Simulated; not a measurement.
# SrO6GeTe, Hartree-Fock: a self-consistent calculation at fixed positions

Program: an electronic-structure code (development build), plane waves with its own PAW datasets. The cell matches entry 1522217 of the Crystallography Open Database, at 0.989 times its volume per atom.

## Input

Lengths are in Å, energies in eV and positions fractional. Keys for the starting density, mixing and convergence are left out.

```yaml
crystal:
  lattice:
    - [2.523764, 4.371287, 0.0]
    - [-2.523764, 4.371287, 0.0]
    - [0.0, 0.0, 5.384597]
  atoms:
    - { symbol: Sr, position: [0.0, 0.0, 0.0] }
    - { symbol: O, position: [0.38, 0.625, 0.3111] }
    - { symbol: O, position: [0.995, 0.38, 0.3111] }
    - { symbol: O, position: [0.625, 0.995, 0.3111] }
    - { symbol: O, position: [0.995, 0.625, 0.6889] }
    - { symbol: O, position: [0.625, 0.38, 0.6889] }
    - { symbol: O, position: [0.38, 0.995, 0.6889] }
    - { symbol: Ge, position: [0.6667, 0.6666, 0.5] }
    - { symbol: Te, position: [0.3333, 0.3334, 0.5] }
kpoints:
  mp_grid: { grid: [3, 3, 2], shift: [0, 0, 0] }
magnetization:
  spin_polarized: false
scf:
  occupations: { method: gaussian, width: 0.0295 }
hamiltonian:
  pseudopotentials: { kind: paw }
  xc: hf
basis:
  ecutwfc: 420
```

## Result

The hybrid ran on the mesh above. Its free energy and density were then corrected to a 4×4×4 mesh, by adding the change that a PBE run showed between the two meshes.

- Free energy: -18035.5597 eV per cell, -2003.9511 eV per atom (its zero depends on the PAW datasets)
- Valence electrons: 76
- k-points at the start of the run: 8
- Spin: not polarised

Electrons near each atom are the smooth valence density's integral over a sphere (radii in Å: Sr 1.40, O 0.95, Ge 1.40, Te 1.40). The spheres may overlap, only waves up to 11 Å⁻¹ are summed, and the values aren't ionic charges.

| Atom | Electrons |
|---|---|
| Sr 1 | 7.94 |
| O 2 | 5.96 |
| O 3 | 5.96 |
| O 4 | 5.96 |
| O 5 | 5.96 |
| O 6 | 5.96 |
| O 7 | 5.96 |
| Ge 8 | 14.76 |
| Te 9 | 15.49 |

Long-wave Fourier components of the smooth valence density, as its integral over the cell times exp(-iG·r), in electrons:

| h k l | d, Å | Re | Im |
|---|---|---|---|
| 0 0 1 | 5.385 | -29.8 | 0.00 |
| 0 1 0 | 4.371 | -9.45 | 0.20 |
| 1 1 0 | 4.371 | -9.44 | -0.20 |
| 1 0 0 | 4.371 | -9.44 | 0.20 |
| 0 1 1 | 3.394 | 16.8 | -0.27 |
| 0 1 -1 | 3.394 | 16.8 | -0.27 |
| 1 0 1 | 3.394 | 16.8 | -0.27 |
| 1 0 -1 | 3.394 | 16.8 | -0.27 |
| 1 1 1 | 3.394 | 16.8 | 0.27 |
| 1 1 -1 | 3.394 | 16.8 | 0.27 |
| 0 0 2 | 2.692 | 2.85 | 0.00 |
| 1 2 0 | 2.524 | 8.63 | 0.00 |
| 1 -1 0 | 2.524 | 8.63 | 0.00 |
| 2 1 0 | 2.524 | 8.63 | 0.00 |

This state isn't known to be the ground state.
